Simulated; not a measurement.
# Ga2Au2Se2, a composed functional: a self-consistent calculation at fixed positions

Program: an electronic-structure code (development build), plane waves with its own PAW datasets. The cell is a known structure type with other elements put in, at an estimated volume. It was generated, and needn't be a real material.

## Input

Lengths are in Å, energies in eV and positions fractional. Keys for the starting density, mixing and convergence are left out.

```yaml
crystal:
  lattice:
    - [3.118229, 3.753625, 0.0]
    - [3.118229, -3.753625, 0.0]
    - [0.0, 0.0, -5.972725]
  atoms:
    - { symbol: Ga, position: [0.3721, 0.6279, 0.75] }
    - { symbol: Ga, position: [0.6279, 0.3721, 0.25] }
    - { symbol: Au, position: [0.0, 0.0, 0.0] }
    - { symbol: Au, position: [0.0, 0.0, 0.5] }
    - { symbol: Se, position: [0.8036, 0.1964, 0.75] }
    - { symbol: Se, position: [0.1964, 0.8036, 0.25] }
kpoints:
  mp_grid: { grid: [4, 4, 3], shift: [0.0, 0.0, 0.5] }
magnetization:
  spin_polarized: false
scf:
  occupations: { method: gaussian, width: 0.0482 }
  lower_state_search: "off"
hamiltonian:
  pseudopotentials: { kind: paw }
  xc: { exchange: { rpbe: 0.29, slater: 0.71 }, correlation: pbe }
basis:
  ecutwfc: 420
```

## Result

- Free energy: -43944.5712 eV per cell, -7324.0952 eV per atom (its zero depends on the PAW datasets)
- Energy extrapolated to zero smearing: -43944.5710 eV per cell
- Valence electrons: 96
- k-points at the start of the run: 14
- Spin: not polarised

Electrons near each atom are the smooth valence density's integral over a sphere (radii in Å: Ga 1.40, Au 1.40, Se 1.40). The spheres may overlap, only waves up to 11 Å⁻¹ are summed, and the values aren't ionic charges.

| Atom | Electrons |
|---|---|
| Ga 1 | 11.54 |
| Ga 2 | 11.54 |
| Au 3 | 18.56 |
| Au 4 | 18.56 |
| Se 5 | 16.08 |
| Se 6 | 16.08 |

Long-wave Fourier components of the smooth valence density, as its integral over the cell times exp(-iG·r), in electrons:

| h k l | d, Å | Re | Im |
|---|---|---|---|
| 0 1 0 | 4.797 | 24.8 | 0.00 |
| 1 0 0 | 4.797 | 24.8 | 0.00 |
| 1 -1 0 | 3.754 | 7.51 | 0.00 |
| 0 1 1 | 3.740 | 8.79 | 0.00 |
| 0 1 -1 | 3.740 | -8.79 | 0.00 |
| 1 0 1 | 3.740 | -8.79 | 0.00 |
| 1 0 -1 | 3.740 | 8.79 | 0.00 |
| 1 -1 1 | 3.178 | -32.5 | 0.00 |
| 1 -1 -1 | 3.178 | 32.5 | 0.00 |
| 1 1 0 | 3.118 | 64.5 | 0.00 |
| 0 0 2 | 2.986 | -16.5 | 0.00 |
| 0 1 2 | 2.535 | 24.8 | 0.00 |
| 0 1 -2 | 2.535 | 24.8 | 0.00 |
| 1 0 2 | 2.535 | 24.8 | 0.00 |

This state isn't known to be the ground state.
